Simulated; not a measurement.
# SbCl2, a composed functional: a self-consistent calculation at fixed positions

Program: an electronic-structure code (development build), plane waves with its own PAW datasets. The system is an isolated atom, molecule or cluster in a periodic box.

## Input

Lengths are in Å, energies in eV and positions fractional. Keys for the starting density, mixing and convergence are left out.

```yaml
crystal:
  lattice:
    - [9.381798, 0.0, 0.0]
    - [0.0, 10.656537, 0.0]
    - [0.0, 0.0, 8.15229]
  atoms:
    - { symbol: Sb, position: [0.605148324, 0.562454142, 0.44007686] }
    - { symbol: Cl, position: [0.382403682, 0.663339593, 0.55992314] }
    - { symbol: Cl, position: [0.617596318, 0.336660407, 0.537260835] }
kpoints:
  mp_grid: { grid: [1, 1, 1], shift: [0.0, 0.0, 0.0] }
magnetization:
  spin_polarized: true
scf:
  occupations: { method: fermi_dirac }
hamiltonian:
  pseudopotentials: { kind: paw }
  xc: { exchange: { pbe: 0.27, rpbe: 0.73 }, correlation: lda }
basis:
  ecutwfc: 420
```

## Result

- Free energy: -8751.9408 eV per cell, -2917.3136 eV per atom (its zero depends on the PAW datasets)
- Energy extrapolated to zero smearing: -8751.9368 eV per cell
- Valence electrons: 29
- k-points at the start of the run: 1
- Spin: collinear
- Total spin moment of the cell: about -1.0 μB

Electrons near each atom are the smooth valence density's integral over a sphere (radii in Å: Sb 1.40, Cl 1.28). The spheres may overlap, only waves up to 11 Å⁻¹ are summed, and the values aren't ionic charges. The spin moments are the program's own, from other spheres that don't overlap.

| Atom | Electrons | Spin moment, μB |
|---|---|---|
| Sb 1 | 12.78 | -0.28 |
| Cl 2 | 6.12 | -0.04 |
| Cl 3 | 6.12 | -0.04 |

Long-wave Fourier components of the smooth valence density, as its integral over the cell times exp(-iG·r), in electrons:

| h k l | d, Å | Re | Im |
|---|---|---|---|
| 0 1 0 | 10.656 | -19.9 | 5.28 |
| 1 0 0 | 9.382 | -20.7 | 8.36 |
| 0 0 1 | 8.152 | -24.8 | -1.00 |
| 1 1 0 | 7.042 | 18.5 | -11.3 |
| 1 -1 0 | 7.042 | 10.1 | -3.43 |
| 0 1 1 | 6.475 | 18.1 | -1.91 |
| 0 1 -1 | 6.475 | 16.0 | -6.73 |
| 1 0 1 | 6.154 | 21.1 | -6.36 |
| 1 0 -1 | 6.154 | 14.4 | -8.35 |
| 1 1 1 | 5.329 | -19.5 | 10.7 |
| 1 1 -1 | 5.329 | -12.3 | 8.70 |
| 1 -1 1 | 5.329 | -10.7 | -1.69 |
| 1 -1 -1 | 5.329 | -6.78 | 8.09 |
| 0 2 0 | 5.328 | 3.25 | -8.50 |

This state isn't known to be the ground state.
